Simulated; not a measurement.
# TbPt, PBEsol: a self-consistent calculation at fixed positions

Program: an electronic-structure code (development build), plane waves with its own PAW datasets. The cell is a known structure type with other elements put in, at an estimated volume. It was generated, and needn't be a real material.

## Input

Lengths are in Å, energies in eV and positions fractional. Keys for the starting density, mixing and convergence are left out.

```yaml
crystal:
  lattice:
    - [3.20940025, 0.0, 0.0]
    - [-1.60470013, 2.77942494, 0.0]
    - [0.0, 0.0, 4.97174625]
  atoms:
    - { symbol: Tb, position: [0.3333, 0.6667, 0.5], spin: 6, spin_axis: [1.0, 0.0, 0.0] }
    - { symbol: Pt, position: [0.0, 0.0, 0.0] }
kpoints:
  mp_grid: { grid: [6, 6, 4], shift: [0.0, 0.0, 0.5] }
magnetization:
  noncollinear: true
  spin_orbit: false
  spin_spiral: { q: [0.115, -0.361, -0.421] }
scf:
  occupations: { method: gaussian, width: 0.0332 }
hamiltonian:
  pseudopotentials: { kind: paw }
  xc: pbesol
basis:
  ecutwfc: 420
```

## Result

- Free energy: -22221.6258 eV per cell, -11110.8129 eV per atom (its zero depends on the PAW datasets)
- Energy extrapolated to zero smearing: -22221.6232 eV per cell
- Valence electrons: 37
- k-points at the start of the run: 72
- Spin: spinor wavefunctions

Electrons near each atom are the smooth valence density's integral over a sphere (radii in Å: Tb 1.40, Pt 1.40). The spheres may overlap, only waves up to 11 Å⁻¹ are summed, and the values aren't ionic charges. The spin moments are the program's own, under a smooth weight round each atom that overlaps its neighbours', so an atom can show some of a neighbour's spin and they needn't add up to the total. Each is in the spiral's frame at its atom.

| Atom | Electrons | Spin moment (x, y, z), μB |
|---|---|---|
| Tb 1 | 16.89 | 5.70, 0.00, 0.00 |
| Pt 2 | 16.77 | 0.01, 0.00, 0.00 |

Long-wave Fourier components of the smooth valence density, as the integral over the cell of the density times exp(-iG·r), in electrons:

| h k l | d, Å | Re | Im |
|---|---|---|---|
| 0 0 1 | 4.972 | -0.47 | 0.00 |
| 0 1 0 | 2.779 | 4.68 | 9.35 |
| 1 0 0 | 2.779 | 4.66 | -9.36 |
| 1 -1 0 | 2.779 | 4.67 | 9.35 |
| 0 0 2 | 2.486 | 18.6 | 0.00 |
| 0 1 1 | 2.426 | 13.3 | -8.25 |
| 0 1 -1 | 2.426 | 13.3 | -8.25 |
| 1 0 1 | 2.426 | 13.3 | 8.25 |
| 1 0 -1 | 2.426 | 13.3 | 8.25 |
| 1 -1 1 | 2.426 | 13.3 | -8.25 |
| 1 -1 -1 | 2.426 | 13.3 | -8.25 |
| 0 1 2 | 1.853 | 2.09 | 5.92 |
| 0 1 -2 | 1.853 | 2.09 | 5.92 |
| 1 0 2 | 1.853 | 2.09 | -5.93 |

A later search on this cell and these settings reached a state 1.0 meV per atom lower, so the state above isn't the ground state. An open f shell has many self-consistent states, and a run often ends in a higher one.
